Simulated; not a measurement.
# Sr2O6ZnW, r2SCAN with spin-orbit coupling: a self-consistent calculation at fixed positions

Program: an electronic-structure code (development build), plane waves with its own PAW datasets. The cell is a known structure type with other elements put in, at an estimated volume. It was generated, and needn't be a real material.

## Input

Lengths are in Å, energies in eV and positions fractional. Keys for the starting density, mixing and convergence are left out.

```yaml
crystal:
  lattice:
    - [0.0, 3.963517, 3.963517]
    - [3.963517, 0.0, 3.963517]
    - [3.963517, 3.963517, 0.0]
  atoms:
    - { symbol: Sr, position: [0.25, 0.25, 0.25] }
    - { symbol: Sr, position: [0.75, 0.75, 0.75] }
    - { symbol: O, position: [0.75, 0.25, 0.25] }
    - { symbol: O, position: [0.25, 0.75, 0.25] }
    - { symbol: O, position: [0.25, 0.75, 0.75] }
    - { symbol: O, position: [0.75, 0.25, 0.75] }
    - { symbol: O, position: [0.25, 0.25, 0.75] }
    - { symbol: O, position: [0.75, 0.75, 0.25] }
    - { symbol: Zn, position: [0.0, 0.0, 0.0] }
    - { symbol: W, position: [0.5, 0.5, 0.5] }
kpoints:
  mp_grid: { grid: [4, 4, 4], shift: [0.0, 0.0, 0.0] }
magnetization:
  noncollinear: true
  spin_orbit: true
scf:
  occupations: { method: fermi_dirac, width: 0.0951 }
hamiltonian:
  pseudopotentials: { kind: paw_fr }
  xc: r2scan
basis:
  ecutwfc: 500
```

## Result

- Free energy: -24220.0500 eV per cell, -2422.0050 eV per atom (its zero depends on the PAW datasets)
- Energy extrapolated to zero smearing: -24220.0500 eV per cell
- Valence electrons: 82
- k-points at the start of the run: 8
- Spin: spinor wavefunctions, with every site's spin moment under 0.01 μB

Electrons near each atom are the smooth valence density's integral over a sphere (radii in Å: Sr 1.40, O 0.95, Zn 1.40, W 1.40). The spheres may overlap, only waves up to 11 Å⁻¹ are summed, and the values aren't ionic charges.

| Atom | Electrons |
|---|---|
| Sr 1 | 8.01 |
| Sr 2 | 8.01 |
| O 3 | 5.76 |
| O 4 | 5.76 |
| O 5 | 5.76 |
| O 6 | 5.76 |
| O 7 | 5.76 |
| O 8 | 5.76 |
| Zn 9 | 12.21 |
| W 10 | 12.98 |

Long-wave Fourier components of the smooth valence density, as its integral over the cell times exp(-iG·r), in electrons:

| h k l | d, Å | Re | Im |
|---|---|---|---|
| 0 1 1 | 3.963 | 16.8 | 0.00 |
| 1 0 1 | 3.963 | 16.8 | 0.00 |
| 1 1 0 | 3.963 | 16.8 | 0.00 |
| 1 1 2 | 2.803 | 14.5 | 0.00 |
| 1 2 1 | 2.803 | 14.5 | 0.00 |
| 1 -1 0 | 2.803 | 14.5 | 0.00 |
| 2 1 1 | 2.803 | 14.5 | 0.00 |
| 0 1 -1 | 2.803 | 14.5 | 0.00 |
| 1 0 -1 | 2.803 | 14.5 | 0.00 |
| 0 2 1 | 2.390 | 2.11 | 0.00 |
| 1 2 2 | 2.390 | 2.11 | 0.00 |
| 2 0 1 | 2.390 | 2.11 | 0.00 |
| 2 1 2 | 2.390 | 2.11 | 0.00 |
| 2 2 1 | 2.390 | 2.11 | 0.00 |

This state isn't known to be the ground state.
